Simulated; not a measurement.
# Pd5ZnSe, PBE: a self-consistent calculation at fixed positions

Program: an electronic-structure code (development build), plane waves with its own PAW datasets. The cell is strained, with displaced atoms. It was generated, and needn't be a real material.

## Input

Lengths are in Å, energies in eV and positions fractional. Keys for the starting density, mixing and convergence are left out.

```yaml
crystal:
  lattice:
    - [3.746446, -0.023624, -0.012067]
    - [-0.023624, 4.079608, 0.066651]
    - [-0.021194, 0.117063, 6.893652]
  atoms:
    - { symbol: Pd, position: [0.457847, 0.990653, 0.700683] }
    - { symbol: Pd, position: [0.042579, 0.514798, 0.709545] }
    - { symbol: Pd, position: [0.401801, 0.008061, 0.256941] }
    - { symbol: Pd, position: [0.075396, 0.488472, 0.221872] }
    - { symbol: Pd, position: [0.9789, 0.029462, 0.987937] }
    - { symbol: Zn, position: [0.52158, 0.567369, 0.011944] }
    - { symbol: Se, position: [0.026562, 0.049209, 0.485376] }
kpoints:
  mp_grid: { grid: [5, 5, 3], shift: [0.0, 0.5, 0.5] }
magnetization:
  spin_polarized: false
scf:
  occupations: { method: fermi_dirac }
  lower_state_search: "off"
hamiltonian:
  pseudopotentials: { kind: paw }
  xc: pbe
basis:
  ecutwfc: 420
```

## Result

- Free energy: -43650.6305 eV per cell, -6235.8044 eV per atom (its zero depends on the PAW datasets)
- Energy extrapolated to zero smearing: -43650.5840 eV per cell
- Valence electrons: 118
- k-points at the start of the run: 38
- Spin: not polarised

Electrons near each atom are the smooth valence density's integral over a sphere (radii in Å: Pd 1.40, Zn 1.40, Se 1.40). The spheres may overlap, only waves up to 11 Å⁻¹ are summed, and the values aren't ionic charges.

| Atom | Electrons |
|---|---|
| Pd 1 | 17.66 |
| Pd 2 | 17.42 |
| Pd 3 | 17.99 |
| Pd 4 | 17.82 |
| Pd 5 | 17.55 |
| Zn 6 | 11.73 |
| Se 7 | 15.84 |

Long-wave Fourier components of the smooth valence density, as its integral over the cell times exp(-iG·r), in electrons:

| h k l | d, Å | Re | Im |
|---|---|---|---|
| 0 0 1 | 6.891 | 5.91 | -1.95 |
| 0 1 0 | 4.078 | 17.0 | -2.05 |
| 1 0 0 | 3.746 | 17.1 | -20.1 |
| 0 1 1 | 3.562 | -13.7 | 4.47 |
| 0 1 -1 | 3.459 | -6.93 | 4.05 |
| 0 0 2 | 3.445 | -13.3 | -14.3 |
| 1 0 -1 | 3.300 | 2.20 | 5.90 |
| 1 0 1 | 3.283 | -11.2 | 5.81 |
| 1 -1 0 | 2.775 | -11.0 | 5.70 |
| 1 1 0 | 2.742 | -12.7 | -10.7 |
| 0 1 2 | 2.676 | 14.5 | 6.20 |
| 1 -1 -1 | 2.599 | 12.6 | 8.82 |
| 0 1 -2 | 2.590 | 10.2 | -9.47 |
| 1 1 1 | 2.564 | 9.38 | -0.24 |

This state isn't known to be the ground state.
